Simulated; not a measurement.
# YbIn5Co, PBE: a self-consistent calculation at fixed positions

Program: an electronic-structure code (development build), plane waves with its own PAW datasets. The cell matches entry 1536992 of the Crystallography Open Database, at 0.967 times its volume per atom.

## Input

Lengths are in Å, energies in eV and positions fractional. Keys for the starting density, mixing and convergence are left out.

```yaml
crystal:
  lattice:
    - [4.50799702, 0.0, 0.0]
    - [0.0, 4.50799702, 0.0]
    - [0.0, 0.0, 7.34984467]
  atoms:
    - { symbol: Yb, position: [0.0, 0.0, 0.0], spin: 0.0 }
    - { symbol: In, position: [0.5, 0.5, 0.0], spin: 0.6 }
    - { symbol: In, position: [0.5, 0.0, 0.30469], spin: 0.6 }
    - { symbol: In, position: [0.0, 0.5, 0.30469], spin: 0.6 }
    - { symbol: In, position: [0.5, 0.0, 0.69531], spin: 0.6 }
    - { symbol: In, position: [0.0, 0.5, 0.69531], spin: 0.6 }
    - { symbol: Co, position: [0.0, 0.0, 0.5], spin: 0.15 }
kpoints:
  mp_grid: { grid: [4, 4, 3], shift: [0.0, 0.0, 0.0] }
magnetization:
  spin_polarized: true
scf:
  occupations: { method: cold, width: 0.2641 }
  lower_state_search: "off"
hamiltonian:
  pseudopotentials: { kind: paw }
  xc: pbe
basis:
  ecutwfc: 420
```

## Result

- Free energy: -46911.5410 eV per cell, -6701.6487 eV per atom (its zero depends on the PAW datasets)
- Valence electrons: 106
- Spin: collinear
- Total spin moment of the cell: about 0.3 μB

Electrons near each atom are the smooth valence density's integral over a sphere (radii in Å: Yb 1.40, In 1.40, Co 1.39). The spheres may overlap, only waves up to 11 Å⁻¹ are summed, and the values aren't ionic charges. The spin moments are the program's own, from other spheres that don't overlap.

| Atom | Electrons | Spin moment, μB |
|---|---|---|
| Yb 1 | 22.14 | 0.39 |
| In 2 | 11.55 | 0.00 |
| In 3 | 11.58 | 0.00 |
| In 4 | 11.58 | 0.00 |
| In 5 | 11.58 | 0.00 |
| In 6 | 11.58 | 0.00 |
| Co 7 | 16.70 | 0.00 |

Long-wave Fourier components of the smooth valence density, as its integral over the cell times exp(-iG·r), in electrons:

| h k l | d, Å | Re | Im |
|---|---|---|---|
| 0 0 1 | 7.350 | 2.04 | 0.00 |
| 0 1 0 | 4.508 | 24.7 | 0.00 |
| 1 0 0 | 4.508 | 24.7 | 0.00 |
| 0 1 1 | 3.843 | -4.61 | 0.00 |
| 0 1 -1 | 3.843 | -4.61 | 0.00 |
| 1 0 1 | 3.843 | -4.61 | 0.00 |
| 1 0 -1 | 3.843 | -4.61 | 0.00 |
| 0 0 2 | 3.675 | 13.7 | 0.00 |
| 1 1 0 | 3.188 | 6.12 | 0.00 |
| 1 -1 0 | 3.188 | 6.12 | 0.00 |
| 1 1 1 | 2.924 | 21.0 | 0.00 |
| 1 1 -1 | 2.924 | 21.0 | 0.00 |
| 1 -1 1 | 2.924 | 21.0 | 0.00 |
| 1 -1 -1 | 2.924 | 21.0 | 0.00 |

This state isn't known to be the ground state.
